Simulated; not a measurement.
# Bi2Na6, a composed functional: a self-consistent calculation at fixed positions

Program: an electronic-structure code (development build), plane waves with its own PAW datasets. The cell is a known structure type with other elements put in, at an estimated volume, with no exact symmetry. It was generated, and needn't be a real material.

## Input

Lengths are in Å, energies in eV and positions fractional. Keys for the starting density, mixing and convergence are left out.

```yaml
crystal:
  lattice:
    - [5.44768551, -0.09727323, -0.06498777]
    - [-2.80808416, 4.86782091, 0.00655549]
    - [-0.11517207, -0.05308026, 10.0872626]
  atoms:
    - { symbol: Bi, position: [0.335757, 0.626094, 0.243358] }
    - { symbol: Bi, position: [0.704339, 0.358721, 0.758142] }
    - { symbol: Na, position: [0.002884, 0.020449, 0.276722] }
    - { symbol: Na, position: [0.018178, 0.018752, 0.725828] }
    - { symbol: Na, position: [0.296874, 0.659648, 0.585686] }
    - { symbol: Na, position: [0.661433, 0.347498, 0.100885] }
    - { symbol: Na, position: [0.375979, 0.682272, 0.929763] }
    - { symbol: Na, position: [0.690325, 0.369429, 0.431474] }
kpoints:
  mp_grid: { grid: [4, 4, 2], shift: [0.5, 0.0, 0.0] }
magnetization:
  spin_polarized: false
scf:
  occupations: { method: fermi_dirac }
  lower_state_search: "off"
hamiltonian:
  pseudopotentials: { kind: paw }
  xc:
    exchange: { pbe: { weight: 1.0, kappa: 0.486, mu: 0.1977 } }
    correlation: lyp
basis:
  ecutwfc: 420
```

## Result

- Free energy: -33551.5450 eV per cell, -4193.9431 eV per atom (its zero depends on the PAW datasets)
- Energy extrapolated to zero smearing: -33551.5410 eV per cell
- Valence electrons: 84
- k-points at the start of the run: 16
- Spin: not polarised

Electrons near each atom are the smooth valence density's integral over a sphere (radii in Å: Bi 1.40, Na 1.40). The spheres may overlap, only waves up to 11 Å⁻¹ are summed, and the values aren't ionic charges.

| Atom | Electrons |
|---|---|
| Bi 1 | 12.93 |
| Bi 2 | 12.91 |
| Na 3 | 8.30 |
| Na 4 | 8.28 |
| Na 5 | 8.24 |
| Na 6 | 8.23 |
| Na 7 | 8.22 |
| Na 8 | 8.24 |

Long-wave Fourier components of the smooth valence density, as its integral over the cell times exp(-iG·r), in electrons:

| h k l | d, Å | Re | Im |
|---|---|---|---|
| 0 0 1 | 10.085 | -1.92 | -0.58 |
| 0 0 2 | 5.042 | -22.5 | -1.93 |
| 0 1 0 | 4.817 | -17.3 | -1.07 |
| 1 -1 0 | 4.813 | -8.15 | 1.60 |
| 1 0 0 | 4.669 | -8.36 | 1.06 |
| 1 -1 -1 | 4.370 | -7.93 | 5.82 |
| 0 1 -1 | 4.366 | -5.25 | -1.15 |
| 0 1 1 | 4.327 | 2.83 | 3.09 |
| 1 -1 1 | 4.318 | 7.07 | -1.98 |
| 1 0 -1 | 4.279 | -0.04 | -2.10 |
| 1 0 1 | 4.196 | -12.4 | 3.00 |
| 1 -1 -2 | 3.509 | -11.9 | -3.77 |
| 0 1 -2 | 3.503 | -9.05 | 2.55 |
| 1 0 -2 | 3.471 | -9.90 | -0.17 |

This state isn't known to be the ground state.
